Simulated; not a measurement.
# Sb2Li5, a composed functional: a self-consistent calculation at fixed positions

Program: an electronic-structure code (development build), plane waves with its own PAW datasets. The cell is disordered. It was generated, and needn't be a real material.

## Input

Lengths are in Å, energies in eV and positions fractional. Keys for the starting density, mixing and convergence are left out.

```yaml
crystal:
  lattice:
    - [5.509962, -1.058857, 0.349407]
    - [-0.022033, 5.372268, 0.412294]
    - [-1.288949, -0.005111, 4.914841]
  atoms:
    - { symbol: Sb, position: [0.391978, 0.758236, 0.90148] }
    - { symbol: Sb, position: [0.159605, 0.979506, 0.406815] }
    - { symbol: Li, position: [0.807346, 0.569983, 0.180727] }
    - { symbol: Li, position: [0.883939, 0.410108, 0.709215] }
    - { symbol: Li, position: [0.418193, 0.483618, 0.456846] }
    - { symbol: Li, position: [0.667437, 0.063421, 0.323321] }
    - { symbol: Li, position: [0.307052, 0.238399, 0.945557] }
kpoints:
  mp_grid: { grid: [4, 4, 4], shift: [0.5, 0.0, 0.5] }
magnetization:
  spin_polarized: false
scf:
  occupations: { method: gaussian, width: 0.1401 }
  lower_state_search: "off"
hamiltonian:
  pseudopotentials: { kind: paw }
  xc: { exchange: slater, correlation: vwn5 }
basis:
  ecutwfc: 420
```

## Result

- Free energy: -13682.8232 eV per cell, -1954.6890 eV per atom (its zero depends on the PAW datasets)
- Energy extrapolated to zero smearing: -13682.8117 eV per cell
- Valence electrons: 45
- k-points at the start of the run: 32
- Spin: not polarised

Electrons near each atom are the smooth valence density's integral over a sphere (radii in Å: Sb 1.40, Li 1.40). The spheres may overlap, only waves up to 11 Å⁻¹ are summed, and the values aren't ionic charges.

| Atom | Electrons |
|---|---|
| Sb 1 | 13.16 |
| Sb 2 | 13.13 |
| Li 3 | 2.62 |
| Li 4 | 2.45 |
| Li 5 | 2.65 |
| Li 6 | 2.65 |
| Li 7 | 2.74 |

Long-wave Fourier components of the smooth valence density, as its integral over the cell times exp(-iG·r), in electrons:

| h k l | d, Å | Re | Im |
|---|---|---|---|
| 1 0 0 | 5.434 | -4.58 | -15.9 |
| 0 1 0 | 5.289 | 8.74 | 10.1 |
| 0 0 1 | 4.986 | -0.94 | -1.53 |
| 1 -1 0 | 4.177 | -2.28 | -3.01 |
| 1 0 -1 | 4.051 | -11.9 | 7.01 |
| 0 1 1 | 3.703 | -10.8 | 0.20 |
| 0 1 -1 | 3.557 | -3.53 | 12.8 |
| 1 -1 -1 | 3.506 | 1.50 | 17.5 |
| 1 1 0 | 3.494 | 9.72 | -15.2 |
| 1 0 1 | 3.386 | -7.99 | -4.74 |
| 1 1 -1 | 2.987 | -6.57 | -1.35 |
| 1 -1 1 | 2.965 | -15.1 | 3.59 |
| 1 1 1 | 2.750 | -1.21 | -1.66 |
| 2 0 0 | 2.717 | -4.05 | 4.56 |

This state isn't known to be the ground state.
